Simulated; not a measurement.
# AgYS2, r2SCAN: a self-consistent calculation at fixed positions

Program: an electronic-structure code (development build), plane waves with its own PAW datasets. The cell is a known structure type with other elements put in, then strained and with its atoms displaced. It was generated, and needn't be a real material.

## Input

Lengths are in Å, energies in eV and positions fractional. Keys for the starting density, mixing and convergence are left out.

```yaml
crystal:
  lattice:
    - [1.796675, 3.070732, 0.008583]
    - [-1.823531, 3.086238, -0.022751]
    - [-1.752616, 1.017735, 7.245773]
  atoms:
    - { symbol: Ag, position: [0.979728, 0.032583, 0.999097] }
    - { symbol: "Y", position: [0.440893, 0.034847, 0.483754] }
    - { symbol: S, position: [0.286708, 0.476946, 0.827464] }
    - { symbol: S, position: [0.743024, 0.575422, 0.167218] }
kpoints:
  mp_grid: { grid: [6, 6, 3], shift: [0.5, 0.5, 0.0] }
magnetization:
  spin_polarized: false
scf:
  occupations: { method: fermi_dirac }
  lower_state_search: "off"
hamiltonian:
  pseudopotentials: { kind: paw }
  xc: r2scan
basis:
  ecutwfc: 500
```

## Result

- Free energy: -13276.6325 eV per cell, -3319.1581 eV per atom (its zero depends on the PAW datasets)
- Energy extrapolated to zero smearing: -13276.5857 eV per cell
- Valence electrons: 42
- k-points at the start of the run: 54
- Spin: not polarised

Electrons near each atom are the smooth valence density's integral over a sphere (radii in Å: Ag 1.40, Y 1.40, S 1.32). The spheres may overlap, only waves up to 11 Å⁻¹ are summed, and the values aren't ionic charges.

| Atom | Electrons |
|---|---|
| Ag 1 | 18.51 |
| Y 2 | 8.74 |
| S 3 | 5.43 |
| S 4 | 5.50 |

Long-wave Fourier components of the smooth valence density, as its integral over the cell times exp(-iG·r), in electrons:

| h k l | d, Å | Re | Im |
|---|---|---|---|
| 0 0 1 | 7.263 | 13.3 | -0.76 |
| 0 0 2 | 3.631 | 16.5 | 1.33 |
| 0 1 1 | 3.093 | 6.27 | -1.76 |
| 1 0 0 | 3.083 | 7.06 | -0.25 |
| 1 1 0 | 3.050 | 6.64 | -1.58 |
| 0 1 0 | 3.024 | 12.5 | -2.87 |
| 1 0 -1 | 2.980 | 12.6 | 3.47 |
| 1 1 1 | 2.959 | 12.6 | 1.60 |
| 1 0 1 | 2.715 | 19.2 | 3.35 |
| 0 1 2 | 2.695 | 19.3 | -2.73 |
| 1 1 -1 | 2.685 | 19.3 | -1.68 |
| 0 1 -1 | 2.564 | 4.15 | -0.50 |
| 1 0 -2 | 2.516 | 4.03 | 0.90 |
| 1 1 2 | 2.509 | 4.44 | -1.57 |

This state isn't known to be the ground state.
